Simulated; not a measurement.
# Sc4Pt6Si4, a composed functional: a self-consistent calculation at fixed positions

Program: an electronic-structure code (development build), plane waves with its own PAW datasets. The cell is a slab in vacuum. It was generated, and needn't be a real material.

## Input

Lengths are in Å, energies in eV and positions fractional. Keys for the starting density, mixing and convergence are left out.

```yaml
crystal:
  lattice:
    - [7.393056, 0.0, 0.0]
    - [0.186349, -8.796824, 0.0]
    - [0.0, 0.0, 20.36187017]
  atoms:
    - { symbol: Sc, position: [0.122738, 0.166554, 0.58255308] }
    - { symbol: Sc, position: [0.547671, 0.831384, 0.44927939] }
    - { symbol: Sc, position: [0.757062, 0.330558, 0.49746915] }
    - { symbol: Sc, position: [0.915804, 0.671315, 0.53208803] }
    - { symbol: Pt, position: [0.119172, 0.416014, 0.464157] }
    - { symbol: Pt, position: [0.561152, 0.585905, 0.56780308] }
    - { symbol: Pt, position: [0.477399, 0.08592, 0.54584996] }
    - { symbol: Pt, position: [0.197166, 0.911364, 0.48290044] }
    - { symbol: Pt, position: [0.838059, 0.000273, 0.51590717] }
    - { symbol: Pt, position: [0.472816, 0.501212, 0.43095364] }
    - { symbol: Si, position: [0.029525, 0.152055, 0.44437458] }
    - { symbol: Si, position: [0.914517, 0.851471, 0.41744692] }
    - { symbol: Si, position: [0.392107, 0.353394, 0.52521195] }
    - { symbol: Si, position: [0.282347, 0.650153, 0.50182728] }
kpoints:
  mp_grid: { grid: [3, 2, 1], shift: [0.0, 0.5, 0.0] }
magnetization:
  spin_polarized: false
scf:
  occupations: { method: gaussian, width: 0.2926 }
  lower_state_search: "off"
hamiltonian:
  pseudopotentials: { kind: paw }
  xc: { exchange: { b88: 0.14, rpbe: 0.86 }, correlation: lyp }
efield:
  axis: 3
  dipole_correction: true
basis:
  ecutwfc: 420
```

## Result

- Free energy: -86284.6982 eV per cell, -6163.1927 eV per atom (its zero depends on the PAW datasets)
- Energy extrapolated to zero smearing: -86284.4336 eV per cell
- Valence electrons: 168
- k-points at the start of the run: 3
- Spin: not polarised

Electrons near each atom are the smooth valence density's integral over a sphere (radii in Å: Sc 1.40, Pt 1.40, Si 1.40). The spheres may overlap, only waves up to 11 Å⁻¹ are summed, and the values aren't ionic charges.

| Atom | Electrons |
|---|---|
| Sc 1 | 9.39 |
| Sc 2 | 9.42 |
| Sc 3 | 9.44 |
| Sc 4 | 9.41 |
| Pt 5 | 17.04 |
| Pt 6 | 16.89 |
| Pt 7 | 16.86 |
| Pt 8 | 17.05 |
| Pt 9 | 17.05 |
| Pt 10 | 17.02 |
| Si 11 | 3.38 |
| Si 12 | 3.21 |
| Si 13 | 3.61 |
| Si 14 | 3.68 |

Long-wave Fourier components of the smooth valence density, as its integral over the cell times exp(-iG·r), in electrons:

| h k l | d, Å | Re | Im |
|---|---|---|---|
| 0 0 1 | 20.362 | -158 | 2.12 |
| 0 0 2 | 10.181 | 131 | -3.71 |
| 0 1 0 | 8.797 | -0.06 | 0.72 |
| 0 1 1 | 8.075 | 2.46 | 5.88 |
| 0 1 -1 | 8.075 | -5.04 | -7.42 |
| 1 0 0 | 7.391 | -12.6 | -5.00 |
| 1 0 1 | 6.948 | 6.04 | 2.63 |
| 1 0 -1 | 6.948 | 14.8 | 6.16 |
| 0 0 3 | 6.787 | -93.7 | 4.33 |
| 0 1 2 | 6.656 | -1.27 | -11.3 |
| 0 1 -2 | 6.656 | 11.2 | 13.1 |
| 1 0 2 | 5.981 | 4.37 | 0.65 |
| 1 0 -2 | 5.981 | -13.2 | -6.06 |
| 1 1 0 | 5.719 | 10.6 | -7.69 |

This state isn't known to be the ground state.
